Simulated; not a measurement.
# Sr2AgO4, PBE: a self-consistent calculation at fixed positions

Program: an electronic-structure code (development build), plane waves with its own PAW datasets. The cell is a known structure type with other elements put in, at an estimated volume. It was generated, and needn't be a real material.

## Input

Lengths are in Å, energies in eV and positions fractional. Keys for the starting density, mixing and convergence are left out.

```yaml
crystal:
  lattice:
    - [0.0, 3.939596, 0.0]
    - [3.939596, 0.0, 0.0]
    - [1.969798, 1.969798, -6.482838]
  atoms:
    - { symbol: Sr, position: [0.3526, 0.3526, 0.2948] }
    - { symbol: Sr, position: [0.6474, 0.6474, 0.7052] }
    - { symbol: Ag, position: [0.0, 0.0, 0.0] }
    - { symbol: O, position: [0.5, 0.0, 0.0] }
    - { symbol: O, position: [0.0, 0.5, 0.0] }
    - { symbol: O, position: [0.1625, 0.1625, 0.675] }
    - { symbol: O, position: [0.8375, 0.8375, 0.325] }
kpoints:
  mp_grid: { grid: [5, 5, 3], shift: [0.0, 0.0, 0.5] }
magnetization:
  spin_polarized: false
scf:
  occupations: { method: gaussian, width: 0.1334 }
  lower_state_search: "off"
hamiltonian:
  pseudopotentials: { kind: paw }
  xc: pbe
basis:
  ecutwfc: 420
```

## Result

- Free energy: -16949.6517 eV per cell, -2421.3788 eV per atom (its zero depends on the PAW datasets)
- Energy extrapolated to zero smearing: -16949.6397 eV per cell
- Valence electrons: 63
- k-points at the start of the run: 24
- Spin: not polarised

Electrons near each atom are the smooth valence density's integral over a sphere (radii in Å: Sr 1.40, Ag 1.40, O 0.95). The spheres may overlap, only waves up to 11 Å⁻¹ are summed, and the values aren't ionic charges.

| Atom | Electrons |
|---|---|
| Sr 1 | 8.06 |
| Sr 2 | 8.06 |
| Ag 3 | 18.82 |
| O 4 | 5.68 |
| O 5 | 5.68 |
| O 6 | 5.57 |
| O 7 | 5.57 |

Long-wave Fourier components of the smooth valence density, as its integral over the cell times exp(-iG·r), in electrons:

| h k l | d, Å | Re | Im |
|---|---|---|---|
| 0 0 1 | 6.483 | 18.8 | 0.00 |
| 0 1 0 | 3.769 | 12.5 | 0.00 |
| 0 1 1 | 3.769 | 12.5 | 0.00 |
| 1 0 0 | 3.769 | 12.5 | 0.00 |
| 1 0 1 | 3.769 | 12.5 | 0.00 |
| 0 0 2 | 3.241 | 8.21 | 0.00 |
| 0 1 2 | 2.912 | 11.6 | 0.00 |
| 0 1 -1 | 2.912 | 11.6 | 0.00 |
| 1 0 2 | 2.912 | 11.6 | 0.00 |
| 1 0 -1 | 2.912 | 11.6 | 0.00 |
| 1 1 1 | 2.786 | 20.2 | 0.00 |
| 1 -1 0 | 2.786 | 20.2 | 0.00 |
| 1 1 0 | 2.559 | -2.81 | 0.00 |
| 1 1 2 | 2.559 | -2.81 | 0.00 |

This state isn't known to be the ground state.
